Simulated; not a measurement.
# FO, a composed functional: a self-consistent calculation at fixed positions

Program: an electronic-structure code (development build), plane waves with its own PAW datasets. The system is an isolated atom, molecule or cluster in a periodic box.

## Input

Lengths are in Å, energies in eV and positions fractional. Keys for the starting density, mixing and convergence are left out.

```yaml
crystal:
  lattice:
    - [12.211593, 0.0, 0.0]
    - [0.0, 10.419867, 0.0]
    - [0.0, 0.0, 10.472456]
  atoms:
    - { symbol: F, position: [0.32953, 0.021574, 0.455354] }
    - { symbol: O, position: [0.310625, 0.977497, 0.360534] }
kpoints:
  mp_grid: { grid: [1, 1, 1], shift: [0.0, 0.0, 0.0] }
magnetization:
  spin_polarized: false
scf:
  occupations: { method: fermi_dirac, width: 0.0153 }
  lower_state_search: "off"
hamiltonian:
  pseudopotentials: { kind: paw }
  xc: { exchange: pbe, correlation: pbe }
basis:
  ecutwfc: 420
```

## Result

- Free energy: -1367.1462 eV per cell, -683.5731 eV per atom (its zero depends on the PAW datasets)
- Energy extrapolated to zero smearing: -1367.1289 eV per cell
- Valence electrons: 13
- k-points at the start of the run: 1
- Spin: not polarised

Electrons near each atom are the smooth valence density's integral over a sphere (radii in Å: F 0.96, O 0.95). The spheres may overlap, only waves up to 11 Å⁻¹ are summed, and the values aren't ionic charges.

| Atom | Electrons |
|---|---|
| F 1 | 7.35 |
| O 2 | 6.39 |

Long-wave Fourier components of the smooth valence density, as its integral over the cell times exp(-iG·r), in electrons:

| h k l | d, Å | Re | Im |
|---|---|---|---|
| 1 0 0 | 12.212 | -5.46 | -11.5 |
| 0 0 1 | 10.473 | -10.2 | -6.43 |
| 0 1 0 | 10.420 | 12.5 | -0.06 |
| 1 0 1 | 7.950 | -1.35 | 11.5 |
| 1 0 -1 | 7.950 | 10.2 | 6.45 |
| 1 1 0 | 7.926 | -5.27 | -10.9 |
| 1 -1 0 | 7.926 | -5.24 | -11.2 |
| 0 1 1 | 7.386 | -9.45 | -5.85 |
| 0 1 -1 | 7.386 | -10.2 | 6.51 |
| 1 1 1 | 6.320 | -1.14 | 10.5 |
| 1 1 -1 | 6.320 | 10.2 | 6.38 |
| 1 -1 1 | 6.320 | -1.42 | 11.7 |
| 1 -1 -1 | 6.320 | 9.40 | 6.07 |
| 2 0 0 | 6.106 | -7.50 | 9.23 |

This state isn't known to be the ground state.
